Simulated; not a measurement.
# W2Cd2O8, PBE: a self-consistent calculation at fixed positions

Program: an electronic-structure code (development build), plane waves with its own PAW datasets. The cell is disordered. It was generated, and needn't be a real material.

## Input

Lengths are in Å, energies in eV and positions fractional. Keys for the starting density, mixing and convergence are left out.

```yaml
crystal:
  lattice:
    - [5.707391, 0.237894, 0.318026]
    - [-0.400814, 5.891722, 0.925085]
    - [-0.142157, 0.822795, 5.168071]
  atoms:
    - { symbol: W, position: [0.702609, 0.0406, 0.167668] }
    - { symbol: W, position: [0.880407, 0.517305, 0.487695] }
    - { symbol: Cd, position: [0.97594, 0.94426, 0.694211] }
    - { symbol: Cd, position: [0.315797, 0.487328, 0.124432] }
    - { symbol: O, position: [0.562139, 0.8222, 0.721925] }
    - { symbol: O, position: [0.608009, 0.153369, 0.599124] }
    - { symbol: O, position: [0.449398, 0.563323, 0.619961] }
    - { symbol: O, position: [0.88452, 0.524151, 0.98328] }
    - { symbol: O, position: [0.336104, 0.089145, 0.435125] }
    - { symbol: O, position: [0.335988, 0.915723, 0.941449] }
    - { symbol: O, position: [0.246627, 0.789776, 0.408795] }
    - { symbol: O, position: [0.394027, 0.245211, 0.831768] }
kpoints:
  mp_grid: { grid: [3, 3, 4], shift: [0.0, 0.0, 0.0] }
magnetization:
  spin_polarized: false
scf:
  occupations: { method: fermi_dirac }
  lower_state_search: "off"
hamiltonian:
  pseudopotentials: { kind: paw }
  xc: pbe
basis:
  ecutwfc: 420
```

## Result

- Free energy: -41783.9816 eV per cell, -3481.9985 eV per atom (its zero depends on the PAW datasets)
- Energy extrapolated to zero smearing: -41783.7821 eV per cell
- Valence electrons: 116
- k-points at the start of the run: 19
- Spin: not polarised

Electrons near each atom are the smooth valence density's integral over a sphere (radii in Å: W 1.40, Cd 1.40, O 0.95). The spheres may overlap, only waves up to 11 Å⁻¹ are summed, and the values aren't ionic charges.

| Atom | Electrons |
|---|---|
| W 1 | 11.62 |
| W 2 | 11.65 |
| Cd 3 | 18.62 |
| Cd 4 | 18.47 |
| O 5 | 5.29 |
| O 6 | 5.35 |
| O 7 | 5.30 |
| O 8 | 5.36 |
| O 9 | 5.35 |
| O 10 | 5.33 |
| O 11 | 5.31 |
| O 12 | 5.32 |

Long-wave Fourier components of the smooth valence density, as its integral over the cell times exp(-iG·r), in electrons:

| h k l | d, Å | Re | Im |
|---|---|---|---|
| 1 0 0 | 5.715 | -4.92 | -5.77 |
| 0 1 0 | 5.681 | 4.63 | 6.16 |
| 0 0 1 | 4.974 | -4.69 | 7.97 |
| 0 1 1 | 4.497 | -14.1 | 12.7 |
| 1 -1 0 | 4.090 | 1.28 | 1.69 |
| 1 1 0 | 3.971 | 5.43 | 19.9 |
| 1 0 1 | 3.832 | -15.7 | -0.91 |
| 1 0 -1 | 3.677 | -0.93 | -15.8 |
| 1 1 1 | 3.559 | 5.01 | 17.0 |
| 1 -1 -1 | 3.510 | -10.9 | 0.31 |
| 0 1 -1 | 3.273 | -2.41 | -20.1 |
| 1 -1 1 | 2.896 | 13.6 | 26.8 |
| 0 2 1 | 2.882 | -2.86 | -0.85 |
| 2 0 0 | 2.858 | -1.36 | 27.3 |

This state isn't known to be the ground state.
